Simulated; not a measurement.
# O6Bi4, PBEsol: a self-consistent calculation at fixed positions

Program: an electronic-structure code (development build), plane waves with its own PAW datasets. The cell is disordered. It was generated, and needn't be a real material.

## Input

Lengths are in Å, energies in eV and positions fractional. Keys for the starting density, mixing and convergence are left out.

```yaml
crystal:
  lattice:
    - [4.30094, 0.121949, -0.007871]
    - [-0.720396, 6.602162, 0.39243]
    - [-0.810345, -0.551821, 6.23546]
  atoms:
    - { symbol: O, position: [0.563002, 0.815944, 0.123051] }
    - { symbol: O, position: [0.908556, 0.050291, 0.641435] }
    - { symbol: O, position: [0.375916, 0.271723, 0.219265] }
    - { symbol: O, position: [0.209473, 0.004466, 0.062507] }
    - { symbol: O, position: [0.998625, 0.360391, 0.021525] }
    - { symbol: O, position: [0.789534, 0.099758, 0.128351] }
    - { symbol: Bi, position: [0.867488, 0.693628, 0.821813] }
    - { symbol: Bi, position: [0.461185, 0.239963, 0.786291] }
    - { symbol: Bi, position: [0.314109, 0.83891, 0.476372] }
    - { symbol: Bi, position: [0.930254, 0.391632, 0.429695] }
kpoints:
  mp_grid: { grid: [4, 3, 3], shift: [0.5, 0.5, 0.0] }
magnetization:
  spin_polarized: false
scf:
  occupations: { method: fermi_dirac }
  lower_state_search: "off"
hamiltonian:
  pseudopotentials: { kind: paw }
  xc: pbesol
basis:
  ecutwfc: 420
```

## Result

- Free energy: -52314.4549 eV per cell, -5231.4455 eV per atom (its zero depends on the PAW datasets)
- Energy extrapolated to zero smearing: -52314.3520 eV per cell
- Valence electrons: 96
- k-points at the start of the run: 18
- Spin: not polarised

Electrons near each atom are the smooth valence density's integral over a sphere (radii in Å: O 0.95, Bi 1.40). The spheres may overlap, only waves up to 11 Å⁻¹ are summed, and the values aren't ionic charges.

| Atom | Electrons |
|---|---|
| O 1 | 5.28 |
| O 2 | 5.43 |
| O 3 | 5.29 |
| O 4 | 5.23 |
| O 5 | 5.34 |
| O 6 | 5.22 |
| Bi 7 | 12.64 |
| Bi 8 | 12.53 |
| Bi 9 | 12.60 |
| Bi 10 | 12.60 |

Long-wave Fourier components of the smooth valence density, as its integral over the cell times exp(-iG·r), in electrons:

| h k l | d, Å | Re | Im |
|---|---|---|---|
| 0 1 0 | 6.629 | 6.73 | -7.93 |
| 0 0 1 | 6.254 | 0.74 | 4.23 |
| 0 1 -1 | 4.608 | 6.56 | -2.28 |
| 0 1 1 | 4.492 | -0.47 | -5.09 |
| 1 0 0 | 4.250 | 5.95 | 1.29 |
| 1 0 -1 | 3.757 | 3.15 | 3.99 |
| 1 -1 0 | 3.721 | -9.19 | -7.58 |
| 1 1 0 | 3.450 | -9.65 | -6.93 |
| 1 -1 -1 | 3.353 | -1.39 | -12.9 |
| 0 2 0 | 3.315 | -15.6 | 11.3 |
| 1 0 1 | 3.314 | -8.54 | 6.63 |
| 1 1 -1 | 3.191 | 3.73 | 11.4 |
| 0 0 2 | 3.127 | 2.90 | -0.67 |
| 1 -1 1 | 3.062 | 26.9 | 6.36 |

This state isn't known to be the ground state.
